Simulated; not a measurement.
# Rh2Ge2Dy, a composed functional: a self-consistent calculation at fixed positions

Program: an electronic-structure code (development build), plane waves with its own PAW datasets. The cell is a known structure type with other elements put in, at an estimated volume. It was generated, and needn't be a real material.

## Input

Lengths are in Å, energies in eV and positions fractional. Keys for the starting density, mixing and convergence are left out.

```yaml
crystal:
  lattice:
    - [0.0, 4.126291, 0.0]
    - [4.126291, 0.0, 0.0]
    - [2.063145, 2.063145, -5.094769]
  atoms:
    - { symbol: Rh, position: [0.75, 0.25, 0.5] }
    - { symbol: Rh, position: [0.25, 0.75, 0.5] }
    - { symbol: Ge, position: [0.375, 0.375, 0.25] }
    - { symbol: Ge, position: [0.625, 0.625, 0.75] }
    - { symbol: Dy, position: [0.0, 0.0, 0.0] }
kpoints:
  mp_grid: { grid: [5, 5, 4], shift: [0.5, 0.5, 0.5] }
magnetization:
  spin_polarized: false
scf:
  occupations: { method: cold, width: 0.2295 }
hamiltonian:
  pseudopotentials: { kind: paw }
  xc: { exchange: r2scan, correlation: pbe }
basis:
  ecutwfc: 500
```

## Result

- Free energy: -32050.6222 eV per cell, -6410.1244 eV per atom (its zero depends on the PAW datasets)
- Energy extrapolated to zero smearing: -32050.5723 eV per cell
- Valence electrons: 82
- k-points at the start of the run: 50 (the crystal's symmetry wasn't imposed)
- Spin: not polarised

Electrons near each atom are the smooth valence density's integral over a sphere (radii in Å: Rh 1.40, Ge 1.40, Dy 1.40). The spheres may overlap, only waves up to 11 Å⁻¹ are summed, and the values aren't ionic charges.

| Atom | Electrons |
|---|---|
| Rh 1 | 16.53 |
| Rh 2 | 16.53 |
| Ge 3 | 13.48 |
| Ge 4 | 13.48 |
| Dy 5 | 17.86 |

Long-wave Fourier components of the smooth valence density, as its integral over the cell times exp(-iG·r), in electrons:

| h k l | d, Å | Re | Im |
|---|---|---|---|
| 0 0 1 | 5.095 | -12.2 | 0.00 |
| 0 1 0 | 3.825 | -0.85 | 0.00 |
| 1 0 0 | 3.825 | -0.85 | 0.00 |
| 0 1 1 | 3.825 | -0.85 | 0.00 |
| 1 0 1 | 3.825 | -0.84 | 0.00 |
| 1 -1 0 | 2.918 | 10.4 | 0.00 |
| 1 1 1 | 2.918 | 10.4 | 0.00 |
| 0 1 -1 | 2.622 | 23.9 | 0.00 |
| 1 0 -1 | 2.622 | 23.9 | 0.00 |
| 0 1 2 | 2.622 | 23.9 | 0.00 |
| 1 0 2 | 2.622 | 23.9 | 0.00 |
| 0 0 2 | 2.547 | 11.7 | 0.00 |
| 1 1 0 | 2.532 | 29.2 | 0.00 |
| 1 -1 1 | 2.532 | 29.2 | 0.00 |

This state isn't known to be the ground state.
